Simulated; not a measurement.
# Li2Cs2Se6Zn2, r2SCAN: a self-consistent calculation at fixed positions

Program: an electronic-structure code (development build), plane waves with its own PAW datasets. The cell is a known structure type with other elements put in, then strained and with its atoms displaced. It was generated, and needn't be a real material.

## Input

Lengths are in Å, energies in eV and positions fractional. Keys for the starting density, mixing and convergence are left out.

```yaml
crystal:
  lattice:
    - [3.984015, 0.009537, 0.015827]
    - [1.973737, -7.557537, -0.075664]
    - [-0.041785, -0.115186, -10.442049]
  atoms:
    - { symbol: Li, position: [0.979626, 0.995953, 0.996706] }
    - { symbol: Li, position: [0.017201, 0.992178, 0.493731] }
    - { symbol: Cs, position: [0.732264, 0.524895, 0.752638] }
    - { symbol: Cs, position: [0.26675, 0.489647, 0.248034] }
    - { symbol: Se, position: [0.40695, 0.229952, 0.942792] }
    - { symbol: Se, position: [0.606784, 0.763639, 0.441416] }
    - { symbol: Se, position: [0.632371, 0.762246, 0.058967] }
    - { symbol: Se, position: [0.385807, 0.240929, 0.555081] }
    - { symbol: Se, position: [0.052441, 0.894314, 0.748058] }
    - { symbol: Se, position: [0.944057, 0.112568, 0.249376] }
    - { symbol: Zn, position: [0.468864, 0.066803, 0.758355] }
    - { symbol: Zn, position: [0.538187, 0.923438, 0.24674] }
kpoints:
  mp_grid: { grid: [5, 3, 2], shift: [0.5, 0.0, 0.0] }
magnetization:
  spin_polarized: false
scf:
  occupations: { method: fermi_dirac, width: 0.1056 }
  lower_state_search: "off"
hamiltonian:
  pseudopotentials: { kind: paw }
  xc: r2scan
basis:
  ecutwfc: 500
```

## Result

- Free energy: -51311.0238 eV per cell, -4275.9187 eV per atom (its zero depends on the PAW datasets)
- Energy extrapolated to zero smearing: -51310.7737 eV per cell
- Valence electrons: 144
- k-points at the start of the run: 16
- Spin: not polarised

Electrons near each atom are the smooth valence density's integral over a sphere (radii in Å: Li 1.40, Cs 1.40, Se 1.40, Zn 1.40). The spheres may overlap, only waves up to 11 Å⁻¹ are summed, and the values aren't ionic charges.

| Atom | Electrons |
|---|---|
| Li 1 | 2.67 |
| Li 2 | 2.62 |
| Cs 3 | 6.70 |
| Cs 4 | 6.71 |
| Se 5 | 14.96 |
| Se 6 | 14.95 |
| Se 7 | 14.96 |
| Se 8 | 14.85 |
| Se 9 | 15.09 |
| Se 10 | 15.02 |
| Zn 11 | 11.52 |
| Zn 12 | 11.50 |

Long-wave Fourier components of the smooth valence density, as its integral over the cell times exp(-iG·r), in electrons:

| h k l | d, Å | Re | Im |
|---|---|---|---|
| 0 0 1 | 10.440 | 0.86 | -0.55 |
| 0 1 0 | 7.561 | 39.1 | 1.03 |
| 0 1 1 | 6.189 | 11.2 | 0.59 |
| 0 1 -1 | 6.060 | -8.73 | -0.95 |
| 0 0 2 | 5.220 | -13.9 | 0.80 |
| 0 1 2 | 4.341 | -19.2 | 0.23 |
| 0 1 -2 | 4.252 | -21.1 | -2.09 |
| 1 0 0 | 3.857 | -29.8 | 2.62 |
| 1 1 0 | 3.848 | -26.0 | 1.43 |
| 0 2 0 | 3.780 | -19.8 | -0.42 |
| 1 0 -1 | 3.634 | -15.4 | 3.41 |
| 1 1 -1 | 3.613 | 15.0 | 1.67 |
| 1 1 1 | 3.608 | -17.7 | 2.66 |
| 1 0 1 | 3.602 | 14.6 | 2.77 |

This state isn't known to be the ground state.
